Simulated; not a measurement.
# Ti4O6, r2SCAN +U: a self-consistent calculation at fixed positions

Program: an electronic-structure code (development build), plane waves with its own PAW datasets. The cell is strained, with displaced atoms. It was generated, and needn't be a real material.

## Input

Lengths are in Å, energies in eV and positions fractional. Keys for the starting density, mixing and convergence are left out.

```yaml
crystal:
  lattice:
    - [5.49193056, -0.01061197, 0.15349194]
    - [2.99589228, 4.56364066, 0.08765925]
    - [3.12181199, 1.61357414, 4.50083757]
  atoms:
    - { symbol: Ti, position: [0.09911267, 0.10224117, 0.09942668], spin: 1.0 }
    - { symbol: Ti, position: [0.40312246, 0.39841394, 0.39784291], spin: -1.0 }
    - { symbol: Ti, position: [0.90060269, 0.89865387, 0.89970884], spin: 1.0 }
    - { symbol: Ti, position: [0.60106351, 0.60199622, 0.59963566], spin: -1.0 }
    - { symbol: O, position: [0.69808976, 0.79829454, 0.2511261] }
    - { symbol: O, position: [0.25392266, 0.69532281, 0.79516896] }
    - { symbol: O, position: [0.79753118, 0.2474357, 0.69813667] }
    - { symbol: O, position: [0.3017515, 0.19719769, 0.75095317] }
    - { symbol: O, position: [0.75372365, 0.30385216, 0.19195188] }
    - { symbol: O, position: [0.19975508, 0.75470029, 0.29694849] }
kpoints:
  mp_grid: { grid: [4, 4, 4], shift: [0.5, 0.0, 0.5] }
magnetization:
  spin_polarized: true
scf:
  occupations: { method: fermi_dirac }
hamiltonian:
  pseudopotentials: { kind: paw }
  xc: r2scan
  hubbard:
    projectors: all-electron-ortho-atomic
    sites:
      - { species: Ti, l: d, u_eff: 3.31 }
      - { species: O, l: p, u_eff: 0.0 }
    v: [{ species: [Ti, O], l: [d, p], v: 1.27, r_cut: 1.814 }]
basis:
  ecutwfc: 500
```

## Result

- Free energy: -13413.0128 eV per cell, -1341.3013 eV per atom (its zero depends on the PAW datasets)
- Energy extrapolated to zero smearing: -13413.0127 eV per cell
- Valence electrons: 84
- k-points at the start of the run: 32
- Spin: collinear
- Total spin moment of the cell: about 0.0 μB

Electrons near each atom are the smooth valence density's integral over a sphere (radii in Å: Ti 1.40, O 0.95). The spheres may overlap, only waves up to 11 Å⁻¹ are summed, and the values aren't ionic charges. The spin moments are the program's own, from other spheres that don't overlap.

| Atom | Electrons | Spin moment, μB |
|---|---|---|
| Ti 1 | 15.34 | -0.22 |
| Ti 2 | 14.91 | 0.24 |
| Ti 3 | 15.02 | 0.24 |
| Ti 4 | 15.26 | -0.23 |
| O 5 | 6.28 | 0.00 |
| O 6 | 6.41 | 0.00 |
| O 7 | 6.32 | 0.00 |
| O 8 | 6.26 | 0.00 |
| O 9 | 6.42 | 0.00 |
| O 10 | 6.31 | 0.00 |

Long-wave Fourier components of the smooth valence density, as its integral over the cell times exp(-iG·r), in electrons:

| h k l | d, Å | Re | Im |
|---|---|---|---|
| 1 1 1 | 4.650 | -0.46 | -0.05 |
| 0 0 1 | 4.410 | 0.21 | 0.01 |
| 0 1 0 | 4.288 | 0.02 | 0.02 |
| 1 0 0 | 4.248 | -0.21 | 0.23 |
| 1 0 1 | 3.893 | 20.0 | -0.18 |
| 0 1 1 | 3.800 | 19.3 | -0.26 |
| 1 1 0 | 3.722 | 19.4 | -0.44 |
| 1 1 2 | 2.850 | -30.6 | -0.83 |
| 2 1 1 | 2.732 | -29.6 | -0.14 |
| 1 2 1 | 2.719 | -29.6 | -0.17 |
| 0 1 -1 | 2.651 | 17.3 | -0.44 |
| 1 -1 0 | 2.605 | 17.3 | -0.11 |
| 1 0 -1 | 2.603 | 17.4 | 0.10 |
| 2 1 2 | 2.425 | 0.06 | -0.11 |

This state isn't known to be the ground state.
